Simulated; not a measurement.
# Cd3F6, PBE: a self-consistent calculation at fixed positions

Program: an electronic-structure code (development build), plane waves with its own PAW datasets. The cell is a slab in vacuum. It was generated, and needn't be a real material.

## Input

Lengths are in Å, energies in eV and positions fractional. Keys for the starting density, mixing and convergence are left out.

```yaml
crystal:
  lattice:
    - [3.814779, 0.0, 0.0]
    - [1.863885, 3.338151, 0.0]
    - [0.0, 0.0, 17.661372]
  atoms:
    - { symbol: Cd, position: [0.301609, 0.300303, 0.153934] }
    - { symbol: Cd, position: [0.631828, 0.652023, 0.337506] }
    - { symbol: Cd, position: [0.004582, 0.993332, 0.507644] }
    - { symbol: F, position: [0.289917, 0.279894, 0.025062] }
    - { symbol: F, position: [0.633965, 0.629448, 0.199691] }
    - { symbol: F, position: [0.96833, 0.995555, 0.372084] }
    - { symbol: F, position: [0.971505, 0.973442, 0.107179] }
    - { symbol: F, position: [0.301647, 0.323703, 0.285569] }
    - { symbol: F, position: [0.622308, 0.65601, 0.462952] }
kpoints:
  mp_grid: { grid: [5, 5, 1], shift: [0.5, 0.5, 0.0] }
magnetization:
  spin_polarized: false
scf:
  occupations: { method: fermi_dirac }
  lower_state_search: "off"
hamiltonian:
  pseudopotentials: { kind: paw }
  xc: pbe
basis:
  ecutwfc: 420
```

## Result

- Free energy: -29611.3090 eV per cell, -3290.1454 eV per atom (its zero depends on the PAW datasets)
- Energy extrapolated to zero smearing: -29611.1818 eV per cell
- Valence electrons: 102
- k-points at the start of the run: 13
- Spin: not polarised

Electrons near each atom are the smooth valence density's integral over a sphere (radii in Å: Cd 1.40, F 0.96). The spheres may overlap, only waves up to 11 Å⁻¹ are summed, and the values aren't ionic charges.

| Atom | Electrons |
|---|---|
| Cd 1 | 18.50 |
| Cd 2 | 18.56 |
| Cd 3 | 18.51 |
| F 4 | 6.42 |
| F 5 | 6.68 |
| F 6 | 6.70 |
| F 7 | 6.58 |
| F 8 | 6.68 |
| F 9 | 6.69 |

Long-wave Fourier components of the smooth valence density, as its integral over the cell times exp(-iG·r), in electrons:

| h k l | d, Å | Re | Im |
|---|---|---|---|
| 0 0 1 | 17.661 | -17.3 | -57.5 |
| 0 0 2 | 8.831 | 5.71 | -2.48 |
| 0 0 3 | 5.887 | -15.3 | -11.5 |
| 0 0 4 | 4.415 | -2.91 | -6.15 |
| 0 0 5 | 3.532 | -17.7 | 25.7 |
| 0 1 0 | 3.338 | 2.22 | -1.93 |
| 1 0 0 | 3.331 | 0.15 | -3.88 |
| 1 1 0 | 3.294 | 0.15 | -6.89 |
| 0 1 1 | 3.280 | -11.9 | -10.5 |
| 0 1 -1 | 3.280 | -9.19 | -32.1 |
| 1 0 1 | 3.273 | -11.2 | -7.75 |
| 1 0 -1 | 3.273 | -7.50 | -31.0 |
| 1 1 1 | 3.238 | -26.9 | 28.1 |
| 1 1 -1 | 3.238 | -16.8 | 6.93 |

This state isn't known to be the ground state.
